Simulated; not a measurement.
# Hg4O8, PBE: a self-consistent calculation at fixed positions

Program: an electronic-structure code (development build), plane waves with its own PAW datasets. The cell is a slab in vacuum. It was generated, and needn't be a real material.

## Input

Lengths are in Å, energies in eV and positions fractional. Keys for the starting density, mixing and convergence are left out.

```yaml
crystal:
  lattice:
    - [6.065856, 0.0, 0.0]
    - [-0.037499, 7.651726, 0.0]
    - [0.0, 0.0, 15.986176]
  atoms:
    - { symbol: Hg, position: [0.003472, 0.288956, 0.173378] }
    - { symbol: Hg, position: [0.499677, 0.101179, 0.056244] }
    - { symbol: Hg, position: [0.499498, 0.592052, 0.05828] }
    - { symbol: Hg, position: [0.998948, 0.789377, 0.173407] }
    - { symbol: O, position: [0.072041, 0.097266, 0.019059] }
    - { symbol: O, position: [0.421937, 0.221536, 0.167513] }
    - { symbol: O, position: [0.566538, 0.787864, 0.212011] }
    - { symbol: O, position: [0.923056, 0.672599, 0.066463] }
    - { symbol: O, position: [0.925145, 0.092629, 0.09384] }
    - { symbol: O, position: [0.583697, 0.368236, 0.181183] }
    - { symbol: O, position: [0.43975, 0.79379, 0.136731] }
    - { symbol: O, position: [0.078636, 0.525168, 0.047839] }
kpoints:
  mp_grid: { grid: [3, 3, 1], shift: [0.5, 0.5, 0.0] }
magnetization:
  spin_polarized: false
scf:
  occupations: { method: fermi_dirac }
  lower_state_search: "off"
hamiltonian:
  pseudopotentials: { kind: paw }
  xc: pbe
basis:
  ecutwfc: 420
```

## Result

- Free energy: -59766.8613 eV per cell, -4980.5718 eV per atom (its zero depends on the PAW datasets)
- Energy extrapolated to zero smearing: -59766.6545 eV per cell
- Valence electrons: 128
- k-points at the start of the run: 5
- Spin: not polarised

Electrons near each atom are the smooth valence density's integral over a sphere (radii in Å: Hg 1.40, O 0.95). The spheres may overlap, only waves up to 11 Å⁻¹ are summed, and the values aren't ionic charges.

| Atom | Electrons |
|---|---|
| Hg 1 | 18.50 |
| Hg 2 | 18.47 |
| Hg 3 | 18.50 |
| Hg 4 | 18.54 |
| O 5 | 5.43 |
| O 6 | 5.53 |
| O 7 | 5.51 |
| O 8 | 5.56 |
| O 9 | 5.56 |
| O 10 | 5.44 |
| O 11 | 5.63 |
| O 12 | 5.44 |

Long-wave Fourier components of the smooth valence density, as its integral over the cell times exp(-iG·r), in electrons:

| h k l | d, Å | Re | Im |
|---|---|---|---|
| 0 0 1 | 15.986 | 87.4 | -77.5 |
| 0 0 2 | 7.993 | 10.4 | -86.4 |
| 0 1 0 | 7.652 | 0.61 | -0.15 |
| 0 1 1 | 6.902 | 1.33 | -0.85 |
| 0 1 -1 | 6.902 | -0.31 | -0.97 |
| 1 0 0 | 6.066 | -0.17 | 0.05 |
| 1 0 1 | 5.671 | -4.84 | -9.21 |
| 1 0 -1 | 5.671 | -8.93 | 5.90 |
| 0 1 2 | 5.527 | 0.38 | -0.94 |
| 0 1 -2 | 5.527 | 0.15 | -1.36 |
| 0 0 3 | 5.329 | -27.1 | -39.2 |
| 1 0 2 | 4.832 | -18.3 | -6.12 |
| 1 0 -2 | 4.832 | -19.8 | -1.63 |
| 1 -1 0 | 4.765 | 4.37 | 0.44 |

This state isn't known to be the ground state.
